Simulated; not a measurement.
# F6I3Y, revPBE with spin-orbit coupling: a self-consistent calculation at fixed positions

Program: an electronic-structure code (development build), plane waves with its own PAW datasets. The cell is a known structure type with other elements put in, at an estimated volume. It was generated, and needn't be a real material.

## Input

Lengths are in Å, energies in eV and positions fractional. Keys for the starting density, mixing and convergence are left out.

```yaml
crystal:
  lattice:
    - [0.0, 6.481445, 0.0]
    - [6.481445, 0.0, 0.0]
    - [3.240722, 3.240722, -4.650808]
  atoms:
    - { symbol: F, position: [0.21, 0.21, 0.58] }
    - { symbol: F, position: [0.79, 0.79, 0.42] }
    - { symbol: I, position: [0.75, 0.25, 0.5] }
    - { symbol: I, position: [0.25, 0.75, 0.5] }
    - { symbol: I, position: [0.5, 0.5, 0.0] }
    - { symbol: F, position: [0.0, 0.29, 0.0] }
    - { symbol: F, position: [0.29, 0.0, 0.0] }
    - { symbol: F, position: [0.0, 0.71, 0.0] }
    - { symbol: F, position: [0.71, 0.0, 0.0] }
    - { symbol: "Y", position: [0.0, 0.0, 0.0] }
kpoints:
  mp_grid: { grid: [4, 4, 4], shift: [0.0, 0.0, 0.0] }
magnetization:
  noncollinear: true
  spin_orbit: true
scf:
  occupations: { method: methfessel_paxton, width: 0.014 }
hamiltonian:
  pseudopotentials: { kind: paw_fr }
  xc: revpbe
basis:
  ecutwfc: 420
```

## Result

- Free energy: -31276.1999 eV per cell, -3127.6200 eV per atom (its zero depends on the PAW datasets)
- Energy extrapolated to zero smearing: -31276.1999 eV per cell
- Valence electrons: 104
- k-points at the start of the run: 64 (the crystal's symmetry wasn't imposed)
- Spin: spinor wavefunctions, with every site's spin moment under 0.01 μB

Electrons near each atom are the smooth valence density's integral over a sphere (radii in Å: F 0.96, I 1.40, Y 1.40). The spheres may overlap, only waves up to 11 Å⁻¹ are summed, and the values aren't ionic charges.

| Atom | Electrons |
|---|---|
| F 1 | 6.72 |
| F 2 | 6.72 |
| I 3 | 14.73 |
| I 4 | 14.73 |
| I 5 | 14.77 |
| F 6 | 6.76 |
| F 7 | 6.76 |
| F 8 | 6.76 |
| F 9 | 6.76 |
| Y 10 | 10.81 |

Long-wave Fourier components of the smooth valence density, as its integral over the cell times exp(-iG·r), in electrons:

| h k l | d, Å | Re | Im |
|---|---|---|---|
| 0 1 0 | 5.318 | 7.44 | 0.00 |
| 1 0 0 | 5.318 | 7.44 | 0.00 |
| 0 1 1 | 5.318 | 7.44 | 0.00 |
| 1 0 1 | 5.318 | 7.44 | 0.00 |
| 0 0 1 | 4.651 | 8.78 | 0.00 |
| 1 -1 0 | 4.583 | 1.10 | 0.00 |
| 1 1 1 | 4.583 | 1.10 | 0.00 |
| 1 1 0 | 3.264 | 22.4 | 0.00 |
| 1 -1 1 | 3.264 | 22.4 | 0.00 |
| 1 -1 -1 | 3.264 | 22.4 | 0.00 |
| 1 1 2 | 3.264 | 22.4 | 0.00 |
| 0 2 1 | 3.241 | 50.2 | 0.00 |
| 2 0 1 | 3.241 | 50.2 | 0.00 |
| 0 1 -1 | 2.797 | -3.90 | 0.00 |

A later search on this cell and these settings reached a state 4.8 meV per atom lower, so the state above isn't the ground state.
